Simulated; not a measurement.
# IrMn3N, PBE: a self-consistent calculation at fixed positions

Program: an electronic-structure code (development build), plane waves with its own PAW datasets. The cell is strained, with displaced atoms. It was generated, and needn't be a real material.

## Input

Lengths are in Å, energies in eV and positions fractional. Keys for the starting density, mixing and convergence are left out.

```yaml
crystal:
  lattice:
    - [3.946522, -0.007237, -0.016628]
    - [-0.007237, 3.981231, -0.038389]
    - [-0.016628, -0.038389, 3.884359]
  atoms:
    - { symbol: Ir, position: [0.981829, 0.003374, 0.993488] }
    - { symbol: Mn, position: [0.992337, 0.491688, 0.498694] }
    - { symbol: Mn, position: [0.531207, 0.00552, 0.523139] }
    - { symbol: Mn, position: [0.533924, 0.479242, 0.993749] }
    - { symbol: "N", position: [0.490864, 0.510792, 0.487937] }
kpoints:
  mp_grid: { grid: [5, 5, 5], shift: [0.0, 0.0, 0.0] }
magnetization:
  spin_polarized: false
scf:
  occupations: { method: fermi_dirac }
  lower_state_search: "off"
hamiltonian:
  pseudopotentials: { kind: paw }
  xc: pbe
basis:
  ecutwfc: 420
```

## Result

- Free energy: -24015.7844 eV per cell, -4803.1569 eV per atom (its zero depends on the PAW datasets)
- Energy extrapolated to zero smearing: -24015.6565 eV per cell
- Valence electrons: 67
- k-points at the start of the run: 63
- Spin: not polarised

Electrons near each atom are the smooth valence density's integral over a sphere (radii in Å: Ir 1.40, Mn 1.40, N 1.02). The spheres may overlap, only waves up to 11 Å⁻¹ are summed, and the values aren't ionic charges.

| Atom | Electrons |
|---|---|
| Ir 1 | 15.86 |
| Mn 2 | 14.92 |
| Mn 3 | 14.90 |
| Mn 4 | 15.01 |
| N 5 | 5.09 |

Long-wave Fourier components of the smooth valence density, as its integral over the cell times exp(-iG·r), in electrons:

| h k l | d, Å | Re | Im |
|---|---|---|---|
| 0 1 0 | 3.981 | -3.38 | -2.62 |
| 1 0 0 | 3.946 | -3.08 | 6.66 |
| 0 0 1 | 3.884 | -3.39 | 2.31 |
| 1 -1 0 | 2.808 | 1.83 | -0.05 |
| 0 1 -1 | 2.807 | 2.43 | -2.63 |
| 1 1 0 | 2.797 | 2.61 | 1.29 |
| 1 0 -1 | 2.780 | 2.61 | 2.21 |
| 1 0 1 | 2.756 | 1.74 | -0.32 |
| 0 1 1 | 2.753 | 2.56 | 0.90 |
| 1 1 -1 | 2.291 | 29.8 | -0.38 |
| 1 -1 1 | 2.284 | 29.0 | -4.33 |
| 1 -1 -1 | 2.267 | 29.0 | -2.84 |
| 1 1 1 | 2.249 | 28.7 | -1.77 |
| 0 2 0 | 1.990 | 29.6 | 1.64 |

This state isn't known to be the ground state.
